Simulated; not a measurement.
# SnLi8O6, PBE: a self-consistent calculation at fixed positions

Program: an electronic-structure code (development build), plane waves with its own PAW datasets. The cell is strained, with displaced atoms. It was generated, and needn't be a real material.

## Input

Lengths are in Å, energies in eV and positions fractional. Keys for the starting density, mixing and convergence are left out.

```yaml
crystal:
  lattice:
    - [2.598277, 4.74225, 0.08336]
    - [-2.850276, 4.887742, 0.102699]
    - [0.065988, -3.109949, 5.073597]
  atoms:
    - { symbol: Sn, position: [0.99468, 0.013165, 0.013847] }
    - { symbol: Li, position: [0.44608, 0.106948, 0.340205] }
    - { symbol: Li, position: [0.771049, 0.435738, 0.324561] }
    - { symbol: Li, position: [0.105728, 0.768206, 0.313735] }
    - { symbol: Li, position: [0.566307, 0.87739, 0.667764] }
    - { symbol: Li, position: [0.220478, 0.570897, 0.670061] }
    - { symbol: Li, position: [0.904638, 0.214362, 0.672456] }
    - { symbol: Li, position: [0.333043, 0.322842, 0.985645] }
    - { symbol: Li, position: [0.674069, 0.663404, 0.004475] }
    - { symbol: O, position: [0.387438, 0.772346, 0.246444] }
    - { symbol: O, position: [0.085516, 0.378727, 0.245535] }
    - { symbol: O, position: [0.770578, 0.089343, 0.257218] }
    - { symbol: O, position: [0.618681, 0.217772, 0.752147] }
    - { symbol: O, position: [0.914338, 0.615726, 0.746417] }
    - { symbol: O, position: [0.238116, 0.919432, 0.747965] }
kpoints:
  mp_grid: { grid: [4, 4, 4], shift: [0.0, 0.5, 0.0] }
magnetization:
  spin_polarized: false
scf:
  occupations: { method: fermi_dirac }
  lower_state_search: "off"
hamiltonian:
  pseudopotentials: { kind: paw }
  xc: pbe
basis:
  ecutwfc: 420
```

## Result

- Free energy: -11077.6944 eV per cell, -738.5130 eV per atom (its zero depends on the PAW datasets)
- Energy extrapolated to zero smearing: -11077.6944 eV per cell
- Valence electrons: 74
- k-points at the start of the run: 32
- Spin: not polarised

Electrons near each atom are the smooth valence density's integral over a sphere (radii in Å: Sn 1.40, Li 1.40, O 0.95). The spheres may overlap, only waves up to 11 Å⁻¹ are summed, and the values aren't ionic charges.

| Atom | Electrons |
|---|---|
| Sn 1 | 12.75 |
| Li 2 | 4.23 |
| Li 3 | 4.32 |
| Li 4 | 4.31 |
| Li 5 | 4.51 |
| Li 6 | 4.12 |
| Li 7 | 4.37 |
| Li 8 | 2.94 |
| Li 9 | 2.91 |
| O 10 | 5.73 |
| O 11 | 5.73 |
| O 12 | 5.74 |
| O 13 | 5.72 |
| O 14 | 5.71 |
| O 15 | 5.71 |

Long-wave Fourier components of the smooth valence density, as the integral over the cell of the density times exp(-iG·r), in electrons:

| h k l | d, Å | Re | Im |
|---|---|---|---|
| 0 0 1 | 5.133 | 8.92 | -0.80 |
| 0 1 0 | 4.656 | 11.7 | -0.99 |
| 1 1 -1 | 4.539 | 10.9 | 0.93 |
| 1 0 0 | 4.454 | 10.7 | 0.57 |
| 1 1 0 | 4.150 | 9.29 | -1.01 |
| 0 1 -1 | 4.058 | 9.51 | -0.51 |
| 1 0 -1 | 3.946 | 9.29 | 0.93 |
| 0 1 1 | 3.051 | 3.96 | -1.01 |
| 1 0 1 | 2.981 | 4.87 | -0.81 |
| 1 1 -2 | 2.950 | 5.21 | 1.12 |
| 1 2 -1 | 2.828 | -7.82 | -0.34 |
| 1 -1 0 | 2.721 | -6.97 | 1.20 |
| 2 1 -1 | 2.700 | -5.85 | 0.91 |
| 1 1 1 | 2.640 | 3.29 | -1.79 |

This state isn't known to be the ground state.
